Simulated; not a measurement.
# Te10Hf2, PBE: a self-consistent calculation at fixed positions

Program: an electronic-structure code (development build), plane waves with its own PAW datasets. The cell is strained, with displaced atoms. It was generated, and needn't be a real material.

## Input

Lengths are in Å, energies in eV and positions fractional. Keys for the starting density, mixing and convergence are left out.

```yaml
crystal:
  lattice:
    - [3.875433, -0.036592, 0.054546]
    - [2.004432, -7.201591, -0.081386]
    - [-0.188438, -0.205891, -13.392374]
  atoms:
    - { symbol: Te, position: [0.645363, 0.702303, 0.766898] }
    - { symbol: Te, position: [0.385046, 0.295096, 0.236764] }
    - { symbol: Te, position: [0.210462, 0.577204, 0.55327] }
    - { symbol: Te, position: [0.740061, 0.394888, 0.044362] }
    - { symbol: Te, position: [0.801446, 0.424694, 0.465811] }
    - { symbol: Te, position: [0.173186, 0.623995, 0.922307] }
    - { symbol: Hf, position: [0.309605, 0.375107, 0.713819] }
    - { symbol: Hf, position: [0.726464, 0.643454, 0.253195] }
    - { symbol: Te, position: [0.894947, 0.166742, 0.840638] }
    - { symbol: Te, position: [0.089025, 0.835055, 0.363138] }
    - { symbol: Te, position: [0.073654, 0.851761, 0.159111] }
    - { symbol: Te, position: [0.943473, 0.117575, 0.678519] }
kpoints:
  mp_grid: { grid: [5, 3, 2], shift: [0.0, 0.5, 0.0] }
magnetization:
  spin_polarized: false
scf:
  occupations: { method: fermi_dirac }
  lower_state_search: "off"
hamiltonian:
  pseudopotentials: { kind: paw }
  xc: pbe
basis:
  ecutwfc: 420
```

## Result

- Free energy: -101239.4919 eV per cell, -8436.6243 eV per atom (its zero depends on the PAW datasets)
- Energy extrapolated to zero smearing: -101239.4401 eV per cell
- Valence electrons: 212
- k-points at the start of the run: 16
- Spin: not polarised

Electrons near each atom are the smooth valence density's integral over a sphere (radii in Å: Te 1.40, Hf 1.40). The spheres may overlap, only waves up to 11 Å⁻¹ are summed, and the values aren't ionic charges.

| Atom | Electrons |
|---|---|
| Te 1 | 14.13 |
| Te 2 | 14.02 |
| Te 3 | 14.48 |
| Te 4 | 14.02 |
| Te 5 | 14.30 |
| Te 6 | 14.07 |
| Hf 7 | 24.18 |
| Hf 8 | 24.01 |
| Te 9 | 14.56 |
| Te 10 | 14.24 |
| Te 11 | 14.26 |
| Te 12 | 14.66 |

Long-wave Fourier components of the smooth valence density, as its integral over the cell times exp(-iG·r), in electrons:

| h k l | d, Å | Re | Im |
|---|---|---|---|
| 0 0 1 | 13.384 | -4.55 | 6.29 |
| 0 1 0 | 7.180 | -53.2 | 4.87 |
| 0 0 2 | 6.692 | -51.5 | -4.55 |
| 0 1 1 | 6.410 | 41.3 | -2.14 |
| 0 1 -1 | 6.247 | -27.6 | 1.99 |
| 0 1 2 | 4.973 | -26.6 | 2.82 |
| 0 1 -2 | 4.822 | 5.10 | -5.26 |
| 0 0 3 | 4.461 | -0.82 | 1.67 |
| 0 1 3 | 3.843 | -20.6 | -19.7 |
| 1 1 0 | 3.758 | 22.7 | 8.58 |
| 0 1 -3 | 3.738 | 19.2 | 0.46 |
| 1 0 0 | 3.722 | 23.8 | 3.39 |
| 1 1 -1 | 3.637 | 17.2 | -9.28 |
| 1 0 -1 | 3.619 | -19.0 | 7.47 |

This state isn't known to be the ground state.
